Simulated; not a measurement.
# NbRh, PBE with spin-orbit coupling: a self-consistent calculation at fixed positions

Program: an electronic-structure code (development build), plane waves with its own PAW datasets. The cell is a known structure type with other elements put in, at an estimated volume. It was generated, and needn't be a real material.

## Input

Lengths are in Å, energies in eV and positions fractional. Keys for the starting density, mixing and convergence are left out.

```yaml
crystal:
  lattice:
    - [0.0, 2.33069666, 2.33069666]
    - [2.33069666, 0.0, 2.33069666]
    - [2.33069666, 2.33069666, 0.0]
  atoms:
    - { symbol: Nb, position: [0.5, 0.5, 0.5], spin: 1, spin_axis: [0.70711, 0.70711, 0.0] }
    - { symbol: Rh, position: [0.0, 0.0, 0.0], spin: 1, spin_axis: [0.70711, 0.70711, 0.0] }
kpoints:
  mp_grid: { grid: [7, 7, 7], shift: [0.0, 0.0, 0.0] }
magnetization:
  noncollinear: true
  spin_orbit: true
scf:
  occupations: { method: fermi_dirac }
hamiltonian:
  pseudopotentials: { kind: paw_fr }
  xc: pbe
basis:
  ecutwfc: 420
```

## Result

- Free energy: -10954.7045 eV per cell, -5477.3523 eV per atom (its zero depends on the PAW datasets)
- Energy extrapolated to zero smearing: -10954.6813 eV per cell
- Valence electrons: 30
- k-points at the start of the run: 64
- Spin: spinor wavefunctions, with every site's spin moment under 0.01 μB

Electrons near each atom are the smooth valence density's integral over a sphere (radii in Å: Nb 1.40, Rh 1.40). The spheres may overlap, only waves up to 11 Å⁻¹ are summed, and the values aren't ionic charges.

| Atom | Electrons |
|---|---|
| Nb 1 | 12.62 |
| Rh 2 | 17.62 |

Long-wave Fourier components of the smooth valence density, as its integral over the cell times exp(-iG·r), in electrons:

| h k l | d, Å | Re | Im |
|---|---|---|---|
| 0 0 1 | 2.691 | 3.71 | 0.00 |
| 0 1 0 | 2.691 | 3.71 | 0.00 |
| 1 0 0 | 2.691 | 3.71 | 0.00 |
| 1 1 1 | 2.691 | 3.71 | 0.00 |
| 0 1 1 | 2.331 | 13.2 | 0.00 |
| 1 0 1 | 2.331 | 13.2 | 0.00 |
| 1 1 0 | 2.331 | 13.2 | 0.00 |
| 0 1 -1 | 1.648 | 7.05 | 0.00 |
| 1 0 -1 | 1.648 | 7.05 | 0.00 |
| 1 1 2 | 1.648 | 7.05 | 0.00 |
| 1 -1 0 | 1.648 | 7.05 | 0.00 |
| 1 2 1 | 1.648 | 7.05 | 0.00 |
| 2 1 1 | 1.648 | 7.05 | 0.00 |
| 0 1 2 | 1.405 | 1.73 | 0.00 |

This state isn't known to be the ground state.
